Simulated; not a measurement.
# H2Cl2, a composed functional: a self-consistent calculation at fixed positions

Program: an electronic-structure code (development build), plane waves with its own PAW datasets. The cell is strained, with displaced atoms. It was generated, and needn't be a real material.

## Input

Lengths are in Å, energies in eV and positions fractional. Keys for the starting density, mixing and convergence are left out.

```yaml
crystal:
  lattice:
    - [-2.685055, 5.271829, 2.73864]
    - [2.755694, 0.018715, 2.771849]
    - [2.813652, 2.719835, -0.039244]
  atoms:
    - { symbol: H, position: [0.000181, 0.064288, 0.938686] }
    - { symbol: H, position: [0.525423, 0.584712, 0.956986] }
    - { symbol: Cl, position: [0.258395, 0.787729, 0.538949] }
    - { symbol: Cl, position: [0.785876, 0.332502, 0.441824] }
kpoints:
  mp_grid: { grid: [3, 5, 6], shift: [0.5, 0.0, 0.5] }
magnetization:
  spin_polarized: false
scf:
  occupations: { method: fermi_dirac, width: 0.1066 }
  lower_state_search: "off"
hamiltonian:
  pseudopotentials: { kind: paw }
  xc:
    exchange: { pbe: { weight: 1.0, kappa: 0.73, mu: 0.1281 } }
    correlation: pbe
basis:
  ecutwfc: 420
```

## Result

- Free energy: -2144.1541 eV per cell, -536.0385 eV per atom (its zero depends on the PAW datasets)
- Energy extrapolated to zero smearing: -2144.1438 eV per cell
- Valence electrons: 16
- k-points at the start of the run: 45
- Spin: not polarised

Electrons near each atom are the smooth valence density's integral over a sphere (radii in Å: H 0.66, Cl 1.28). The spheres may overlap, only waves up to 11 Å⁻¹ are summed, and the values aren't ionic charges.

| Atom | Electrons |
|---|---|
| H 1 | 0.28 |
| H 2 | 0.29 |
| Cl 3 | 5.92 |
| Cl 4 | 5.93 |

Long-wave Fourier components of the smooth valence density, as its integral over the cell times exp(-iG·r), in electrons:

| h k l | d, Å | Re | Im |
|---|---|---|---|
| 1 0 0 | 6.226 | 1.02 | -0.04 |
| 0 1 1 | 3.346 | -1.22 | 0.52 |
| 0 1 0 | 3.343 | -1.00 | 0.45 |
| 1 0 1 | 3.294 | 1.67 | -0.03 |
| 0 0 1 | 3.230 | -6.37 | -0.11 |
| 1 1 1 | 3.170 | -5.76 | 3.10 |
| 1 -1 0 | 3.140 | -6.29 | -1.38 |
| 2 0 0 | 3.113 | -6.00 | 1.84 |
| 1 1 0 | 2.783 | 5.70 | -3.27 |
| 1 -1 -1 | 2.766 | 6.40 | 1.06 |
| 2 0 1 | 2.672 | 6.13 | -1.06 |
| 1 0 -1 | 2.573 | -1.97 | 0.40 |
| 2 1 1 | 2.490 | 0.02 | 0.18 |
| 2 -1 0 | 2.462 | -0.16 | 0.04 |

This state isn't known to be the ground state.
